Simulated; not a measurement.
# Tb3Ce3Hg3, PBE: a self-consistent calculation at fixed positions

Program: an electronic-structure code (development build), plane waves with its own PAW datasets. The cell is a known structure type with other elements put in, at an estimated volume. It was generated, and needn't be a real material.

## Input

Lengths are in Å, energies in eV and positions fractional. Keys for the starting density, mixing and convergence are left out.

```yaml
crystal:
  lattice:
    - [4.14591, 7.180923, 0.0]
    - [-4.14591, 7.180923, 0.0]
    - [0.0, 0.0, 4.034118]
  atoms:
    - { symbol: Tb, position: [0.585, 0.415, 0.5] }
    - { symbol: Tb, position: [0.415, 0.0, 0.5] }
    - { symbol: Tb, position: [0.0, 0.585, 0.5] }
    - { symbol: Ce, position: [0.0, 0.0, 0.5] }
    - { symbol: Hg, position: [0.245, 0.755, 0.0] }
    - { symbol: Hg, position: [0.755, 0.0, 0.0] }
    - { symbol: Hg, position: [0.0, 0.245, 0.0] }
    - { symbol: Ce, position: [0.3333, 0.3334, 0.0] }
    - { symbol: Ce, position: [0.6667, 0.6666, 0.0] }
kpoints:
  mp_grid: { grid: [3, 3, 5], shift: [0.0, 0.0, 0.0] }
magnetization:
  spin_polarized: false
scf:
  occupations: { method: fermi_dirac, width: 0.0105 }
  lower_state_search: "off"
hamiltonian:
  pseudopotentials: { kind: paw }
  xc: pbe
basis:
  ecutwfc: 420
```

## Result

- Free energy: -90981.9912 eV per cell, -10109.1101 eV per atom (its zero depends on the PAW datasets)
- Energy extrapolated to zero smearing: -90981.9668 eV per cell
- Valence electrons: 153
- k-points at the start of the run: 12
- Spin: not polarised

Electrons near each atom are the smooth valence density's integral over a sphere (radii in Å: Tb 1.40, Ce 1.40, Hg 1.40). The spheres may overlap, only waves up to 11 Å⁻¹ are summed, and the values aren't ionic charges.

| Atom | Electrons |
|---|---|
| Tb 1 | 16.95 |
| Tb 2 | 16.95 |
| Tb 3 | 16.95 |
| Ce 4 | 9.58 |
| Hg 5 | 18.74 |
| Hg 6 | 18.74 |
| Hg 7 | 18.74 |
| Ce 8 | 9.54 |
| Ce 9 | 9.54 |

Long-wave Fourier components of the smooth valence density, as its integral over the cell times exp(-iG·r), in electrons:

| h k l | d, Å | Re | Im |
|---|---|---|---|
| 0 1 0 | 7.181 | 7.04 | 0.00 |
| 1 0 0 | 7.181 | 7.05 | 0.00 |
| 1 1 0 | 7.181 | 7.05 | 0.00 |
| 1 -1 0 | 4.146 | -11.0 | 2.98 |
| 1 2 0 | 4.146 | -11.0 | 2.98 |
| 2 1 0 | 4.146 | -11.0 | -2.98 |
| 0 0 1 | 4.034 | 10.3 | 0.00 |
| 0 2 0 | 3.591 | 11.7 | 0.00 |
| 2 0 0 | 3.591 | 11.6 | 0.00 |
| 2 2 0 | 3.591 | 11.6 | 0.00 |
| 0 1 1 | 3.517 | 12.8 | 0.00 |
| 0 1 -1 | 3.517 | 12.8 | 0.00 |
| 1 0 1 | 3.517 | 12.8 | 0.00 |
| 1 0 -1 | 3.517 | 12.8 | 0.00 |

A later search on this cell and these settings reached a state 3.6 meV per atom lower, so the state above isn't the ground state.
